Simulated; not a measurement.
# TbV2Ge2, PBE: a self-consistent calculation at fixed positions

Program: an electronic-structure code (development build), plane waves with its own PAW datasets. The cell is a known structure type with other elements put in, then strained and with its atoms displaced. It was generated, and needn't be a real material.

## Input

Lengths are in Å, energies in eV and positions fractional. Keys for the starting density, mixing and convergence are left out.

```yaml
crystal:
  lattice:
    - [4.252886, 0.012391, 0.007127]
    - [-2.115712, 3.732563, 0.00528]
    - [0.011201, 0.01605, 6.555236]
  atoms:
    - { symbol: Tb, position: [0.983997, 0.994806, 0.046805] }
    - { symbol: V, position: [0.357141, 0.648242, 0.623727] }
    - { symbol: V, position: [0.662116, 0.329141, 0.366178] }
    - { symbol: Ge, position: [0.319474, 0.656809, 0.281069] }
    - { symbol: Ge, position: [0.59135, 0.282441, 0.727398] }
kpoints:
  mp_grid: { grid: [5, 5, 3], shift: [0.5, 0.5, 0.0] }
magnetization:
  spin_polarized: false
scf:
  occupations: { method: fermi_dirac }
  lower_state_search: "off"
hamiltonian:
  pseudopotentials: { kind: paw }
  xc: pbe
basis:
  ecutwfc: 420
```

## Result

- Free energy: -24353.1160 eV per cell, -4870.6232 eV per atom (its zero depends on the PAW datasets)
- Energy extrapolated to zero smearing: -24352.6446 eV per cell
- Valence electrons: 73
- k-points at the start of the run: 38
- Spin: not polarised

Electrons near each atom are the smooth valence density's integral over a sphere (radii in Å: Tb 1.40, V 1.40, Ge 1.40). The spheres may overlap, only waves up to 11 Å⁻¹ are summed, and the values aren't ionic charges.

| Atom | Electrons |
|---|---|
| Tb 1 | 16.83 |
| V 2 | 12.22 |
| V 3 | 12.23 |
| Ge 4 | 13.48 |
| Ge 5 | 13.28 |

Long-wave Fourier components of the smooth valence density, as its integral over the cell times exp(-iG·r), in electrons:

| h k l | d, Å | Re | Im |
|---|---|---|---|
| 0 0 1 | 6.555 | -4.38 | -5.28 |
| 0 1 0 | 3.739 | -5.04 | -1.88 |
| 1 0 0 | 3.706 | -11.4 | -1.94 |
| 1 -1 0 | 3.688 | -3.34 | 0.99 |
| 0 0 2 | 3.278 | -9.63 | -5.97 |
| 0 1 1 | 3.254 | 27.3 | -0.35 |
| 0 1 -1 | 3.241 | 12.0 | 0.88 |
| 1 0 1 | 3.233 | 16.9 | -6.11 |
| 1 0 -1 | 3.219 | 24.4 | 10.3 |
| 1 -1 1 | 3.215 | 24.2 | -0.78 |
| 1 -1 -1 | 3.213 | 11.2 | -0.25 |
| 0 1 2 | 2.470 | 21.4 | -3.43 |
| 1 0 2 | 2.462 | 12.0 | -1.30 |
| 0 1 -2 | 2.459 | 7.55 | 8.39 |

This state isn't known to be the ground state.
